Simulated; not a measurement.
# I4Tl2Ag2, a composed functional: a self-consistent calculation at fixed positions

Program: an electronic-structure code (development build), plane waves with its own PAW datasets. The cell is strained, with displaced atoms. It was generated, and needn't be a real material.

## Input

Lengths are in Å, energies in eV and positions fractional. Keys for the starting density, mixing and convergence are left out.

```yaml
crystal:
  lattice:
    - [-4.211032, 4.180855, 3.868651]
    - [4.168111, -4.179445, 3.820384]
    - [4.296892, 4.265305, -3.867116]
  atoms:
    - { symbol: I, position: [0.720583, 0.202803, 0.899969] }
    - { symbol: I, position: [0.178019, 0.309783, 0.508071] }
    - { symbol: I, position: [0.314977, 0.830946, 0.135018] }
    - { symbol: I, position: [0.805237, 0.680724, 0.47076] }
    - { symbol: Tl, position: [0.266438, 0.277937, 0.013543] }
    - { symbol: Tl, position: [0.756287, 0.747992, 0.990699] }
    - { symbol: Ag, position: [0.238091, 0.721734, 0.501199] }
    - { symbol: Ag, position: [0.780437, 0.262294, 0.520106] }
kpoints:
  mp_grid: { grid: [3, 3, 3], shift: [0.0, 0.5, 0.5] }
magnetization:
  spin_polarized: false
scf:
  occupations: { method: fermi_dirac, width: 0.0266 }
  lower_state_search: "off"
hamiltonian:
  pseudopotentials: { kind: paw }
  xc: { exchange: { slater: 0.55, pbe: 0.45 }, correlation: pbe }
basis:
  ecutwfc: 420
```

## Result

- Free energy: -67007.0223 eV per cell, -8375.8778 eV per atom (its zero depends on the PAW datasets)
- Energy extrapolated to zero smearing: -67007.0223 eV per cell
- Valence electrons: 132
- k-points at the start of the run: 14
- Spin: not polarised

Electrons near each atom are the smooth valence density's integral over a sphere (radii in Å: I 1.40, Tl 1.40, Ag 1.40). The spheres may overlap, only waves up to 11 Å⁻¹ are summed, and the values aren't ionic charges.

| Atom | Electrons |
|---|---|
| I 1 | 15.02 |
| I 2 | 15.06 |
| I 3 | 15.02 |
| I 4 | 15.03 |
| Tl 5 | 11.11 |
| Tl 6 | 11.10 |
| Ag 7 | 17.87 |
| Ag 8 | 17.89 |

Long-wave Fourier components of the smooth valence density, as its integral over the cell times exp(-iG·r), in electrons:

| h k l | d, Å | Re | Im |
|---|---|---|---|
| 0 0 1 | 6.040 | -19.8 | -2.35 |
| 1 -1 0 | 5.918 | -21.1 | 4.49 |
| 1 0 -1 | 5.723 | -3.54 | 0.08 |
| 1 0 0 | 5.687 | 6.59 | 1.35 |
| 0 1 -1 | 5.684 | 0.47 | -0.07 |
| 0 1 0 | 5.660 | -6.34 | -1.58 |
| 1 -1 -1 | 4.232 | 16.2 | -1.94 |
| 1 -1 1 | 4.222 | 7.96 | -4.73 |
| 1 1 -1 | 3.844 | 2.69 | -1.54 |
| 1 0 -2 | 3.430 | 36.0 | 1.13 |
| 0 1 -2 | 3.420 | -22.8 | -1.92 |
| 1 0 1 | 3.407 | -31.7 | 4.25 |
| 0 1 1 | 3.404 | 33.4 | -3.11 |
| 2 -1 -1 | 3.386 | -29.4 | -0.40 |

This state isn't known to be the ground state.
